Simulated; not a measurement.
# Ga9Ru3Y3, r2SCAN +U: a self-consistent calculation at fixed positions

Program: an electronic-structure code (development build), plane waves with its own PAW datasets. The cell is a known structure type with other elements put in, at an estimated volume. It was generated, and needn't be a real material.

## Input

Lengths are in Å, energies in eV and positions fractional. Keys for the starting density, mixing and convergence are left out.

```yaml
crystal:
  lattice:
    - [6.437826, 0.0, 0.0]
    - [0.0, 6.437826, 0.0]
    - [0.0, 0.0, 6.437826]
  atoms:
    - { symbol: Ga, position: [0.5, 0.5, 0.5] }
    - { symbol: Ga, position: [0.2113, 0.2113, 0.2113] }
    - { symbol: Ga, position: [0.7887, 0.2113, 0.2113] }
    - { symbol: Ga, position: [0.7887, 0.7887, 0.2113] }
    - { symbol: Ga, position: [0.2113, 0.7887, 0.2113] }
    - { symbol: Ga, position: [0.2113, 0.7887, 0.7887] }
    - { symbol: Ga, position: [0.7887, 0.7887, 0.7887] }
    - { symbol: Ga, position: [0.7887, 0.2113, 0.7887] }
    - { symbol: Ga, position: [0.2113, 0.2113, 0.7887] }
    - { symbol: Ru, position: [0.5, 0.0, 0.0] }
    - { symbol: Ru, position: [0.0, 0.5, 0.0] }
    - { symbol: Ru, position: [0.0, 0.0, 0.5] }
    - { symbol: "Y", position: [0.0, 0.5, 0.5] }
    - { symbol: "Y", position: [0.5, 0.0, 0.5] }
    - { symbol: "Y", position: [0.5, 0.5, 0.0] }
kpoints:
  mp_grid: { grid: [3, 3, 3], shift: [0.0, 0.0, 0.0] }
magnetization:
  spin_polarized: false
scf:
  occupations: { method: fermi_dirac }
  lower_state_search: "off"
hamiltonian:
  pseudopotentials: { kind: paw }
  xc: r2scan
  hubbard:
    projectors: all-electron-ortho-atomic
    sites: [{ species: Ru, l: d, u_eff: 2.52 }]
basis:
  ecutwfc: 500
```

## Result

- Free energy: -63366.3727 eV per cell, -4224.4248 eV per atom (its zero depends on the PAW datasets)
- Energy extrapolated to zero smearing: -63366.2800 eV per cell
- Valence electrons: 198
- k-points at the start of the run: 4
- Spin: not polarised

Electrons near each atom are the smooth valence density's integral over a sphere (radii in Å: Ga 1.40, Ru 1.40, Y 1.40). The spheres may overlap, only waves up to 11 Å⁻¹ are summed, and the values aren't ionic charges.

| Atom | Electrons |
|---|---|
| Ga 1 | 11.88 |
| Ga 2 | 12.19 |
| Ga 3 | 12.19 |
| Ga 4 | 12.19 |
| Ga 5 | 12.19 |
| Ga 6 | 12.19 |
| Ga 7 | 12.19 |
| Ga 8 | 12.19 |
| Ga 9 | 12.19 |
| Ru 10 | 15.27 |
| Ru 11 | 15.27 |
| Ru 12 | 15.27 |
| Y 13 | 8.87 |
| Y 14 | 8.87 |
| Y 15 | 8.87 |

Eigenvalues of the Hubbard occupation matrices (for one spin):

- Ru 10 4d: 0.70 0.71 0.71 0.82 0.86
- Ru 11 4d: 0.70 0.71 0.71 0.82 0.86
- Ru 12 4d: 0.70 0.71 0.71 0.82 0.86

Long-wave Fourier components of the smooth valence density, as its integral over the cell times exp(-iG·r), in electrons:

| h k l | d, Å | Re | Im |
|---|---|---|---|
| 0 0 1 | 6.438 | 16.2 | 0.00 |
| 0 1 0 | 6.438 | 16.2 | 0.00 |
| 1 0 0 | 6.438 | 16.2 | 0.00 |
| 0 1 1 | 4.552 | -4.60 | 0.00 |
| 0 1 -1 | 4.552 | -4.60 | 0.00 |
| 1 0 1 | 4.552 | -4.60 | 0.00 |
| 1 0 -1 | 4.552 | -4.60 | 0.00 |
| 1 1 0 | 4.552 | -4.60 | 0.00 |
| 1 -1 0 | 4.552 | -4.60 | 0.00 |
| 1 1 1 | 3.717 | -24.1 | 0.00 |
| 1 1 -1 | 3.717 | -24.1 | 0.00 |
| 1 -1 1 | 3.717 | -24.1 | 0.00 |
| 1 -1 -1 | 3.717 | -24.1 | 0.00 |
| 0 0 2 | 3.219 | -9.41 | 0.00 |

This state isn't known to be the ground state.
